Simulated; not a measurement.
# K2Zn2As2, a composed functional: a self-consistent calculation at fixed positions

Program: an electronic-structure code (development build), plane waves with its own PAW datasets. The cell matches entry 7221178 of the Crystallography Open Database, at 1.042 times its volume per atom.

## Input

Lengths are in Å, energies in eV and positions fractional. Keys for the starting density, mixing and convergence are left out.

```yaml
crystal:
  lattice:
    - [4.288288, 0.0, 0.0]
    - [-2.144144, 3.713769, 0.0]
    - [0.0, 0.0, 10.37502]
  atoms:
    - { symbol: K, position: [0.0, 0.0, 0.0] }
    - { symbol: K, position: [0.0, 0.0, 0.5] }
    - { symbol: Zn, position: [0.3333, 0.6667, 0.75] }
    - { symbol: Zn, position: [0.6666, 0.3333, 0.25] }
    - { symbol: As, position: [0.3333, 0.6667, 0.25] }
    - { symbol: As, position: [0.6666, 0.3333, 0.75] }
kpoints:
  mp_grid: { grid: [5, 5, 2], shift: [0.0, 0.0, 0.0] }
magnetization:
  spin_polarized: false
scf:
  occupations: { method: gaussian, width: 0.0303 }
  lower_state_search: "off"
hamiltonian:
  pseudopotentials: { kind: paw }
  xc: { exchange: { b88: 0.78, rpw86: 0.22 }, correlation: pbe }
basis:
  ecutwfc: 420
```

## Result

- Free energy: -19501.7458 eV per cell, -3250.2910 eV per atom (its zero depends on the PAW datasets)
- Energy extrapolated to zero smearing: -19501.7458 eV per cell
- Valence electrons: 72
- k-points at the start of the run: 18
- Spin: not polarised

Electrons near each atom are the smooth valence density's integral over a sphere (radii in Å: K 1.40, Zn 1.40, As 1.40). The spheres may overlap, only waves up to 11 Å⁻¹ are summed, and the values aren't ionic charges.

| Atom | Electrons |
|---|---|
| K 1 | 7.85 |
| K 2 | 7.85 |
| Zn 3 | 11.29 |
| Zn 4 | 11.29 |
| As 5 | 14.12 |
| As 6 | 14.12 |

Long-wave Fourier components of the smooth valence density, as its integral over the cell times exp(-iG·r), in electrons:

| h k l | d, Å | Re | Im |
|---|---|---|---|
| 0 0 2 | 5.188 | -32.8 | 0.00 |
| 0 1 0 | 3.714 | -8.88 | 0.00 |
| 1 0 0 | 3.714 | -8.89 | -0.01 |
| 1 -1 0 | 3.714 | -8.89 | -0.01 |
| 0 1 1 | 3.497 | 3.55 | 0.00 |
| 0 1 -1 | 3.497 | -3.55 | 0.00 |
| 1 0 1 | 3.497 | -3.55 | 0.00 |
| 1 0 -1 | 3.497 | 3.55 | 0.00 |
| 1 -1 1 | 3.497 | 3.55 | 0.00 |
| 1 -1 -1 | 3.497 | -3.55 | 0.00 |
| 0 1 2 | 3.020 | 28.7 | 0.00 |
| 0 1 -2 | 3.020 | 28.7 | 0.00 |
| 1 0 2 | 3.020 | 28.8 | 0.01 |
| 1 0 -2 | 3.020 | 28.8 | 0.01 |

This state isn't known to be the ground state.
